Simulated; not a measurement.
# AlHF, r2SCAN: a self-consistent calculation at fixed positions

Program: an electronic-structure code (development build), plane waves with its own PAW datasets. The system is an isolated atom, molecule or cluster in a periodic box.

## Input

Lengths are in Å, energies in eV and positions fractional. Keys for the starting density, mixing and convergence are left out.

```yaml
crystal:
  lattice:
    - [8.44046, 0.0, 0.0]
    - [0.0, 8.197812, 0.0]
    - [0.0, 0.0, 11.011466]
  atoms:
    - { symbol: Al, position: [0.459781347, 0.544954662, 0.503988769], spin: 1.0 }
    - { symbol: H, position: [0.525954748, 0.547114048, 0.368251541], spin: 0.0 }
    - { symbol: F, position: [0.540218653, 0.452885952, 0.631748459], spin: 0.0 }
kpoints:
  mp_grid: { grid: [1, 1, 1], shift: [0.0, 0.0, 0.0] }
magnetization:
  spin_polarized: true
scf:
  occupations: { method: fermi_dirac }
hamiltonian:
  pseudopotentials: { kind: paw }
  xc: r2scan
basis:
  ecutwfc: 500
```

## Result

- Free energy: -1365.0111 eV per cell, -455.0037 eV per atom (its zero depends on the PAW datasets)
- Energy extrapolated to zero smearing: -1365.0111 eV per cell
- Valence electrons: 11
- k-points at the start of the run: 1
- Spin: collinear
- Total spin moment of the cell: about 1.0 μB

Electrons near each atom are the smooth valence density's integral over a sphere (radii in Å: Al 1.40, H 0.66, F 0.96). The spheres may overlap, only waves up to 11 Å⁻¹ are summed, and the values aren't ionic charges. The spin moments are the program's own, from other spheres that don't overlap.

| Atom | Electrons | Spin moment, μB |
|---|---|---|
| Al 1 | 2.47 | 0.04 |
| H 2 | 0.67 | 0.11 |
| F 3 | 6.73 | 0.04 |

Long-wave Fourier components of the smooth valence density, as its integral over the cell times exp(-iG·r), in electrons:

| h k l | d, Å | Re | Im |
|---|---|---|---|
| 0 0 1 | 11.011 | -7.80 | 4.54 |
| 1 0 0 | 8.441 | -9.82 | 1.34 |
| 0 1 0 | 8.198 | -9.71 | -1.11 |
| 1 0 1 | 6.699 | 5.79 | -4.94 |
| 1 0 -1 | 6.699 | 8.01 | 3.46 |
| 0 1 1 | 6.576 | 8.55 | -3.57 |
| 0 1 -1 | 6.576 | 5.12 | 4.75 |
| 1 1 0 | 5.881 | 9.43 | -0.18 |
| 1 -1 0 | 5.881 | 8.06 | -2.51 |
| 0 0 2 | 5.506 | 0.81 | -5.76 |
| 1 1 1 | 5.187 | -7.18 | 4.39 |
| 1 1 -1 | 5.187 | -6.04 | -4.15 |
| 1 -1 1 | 5.187 | -2.95 | 4.92 |
| 1 -1 -1 | 5.187 | -8.23 | -2.01 |

This state isn't known to be the ground state.
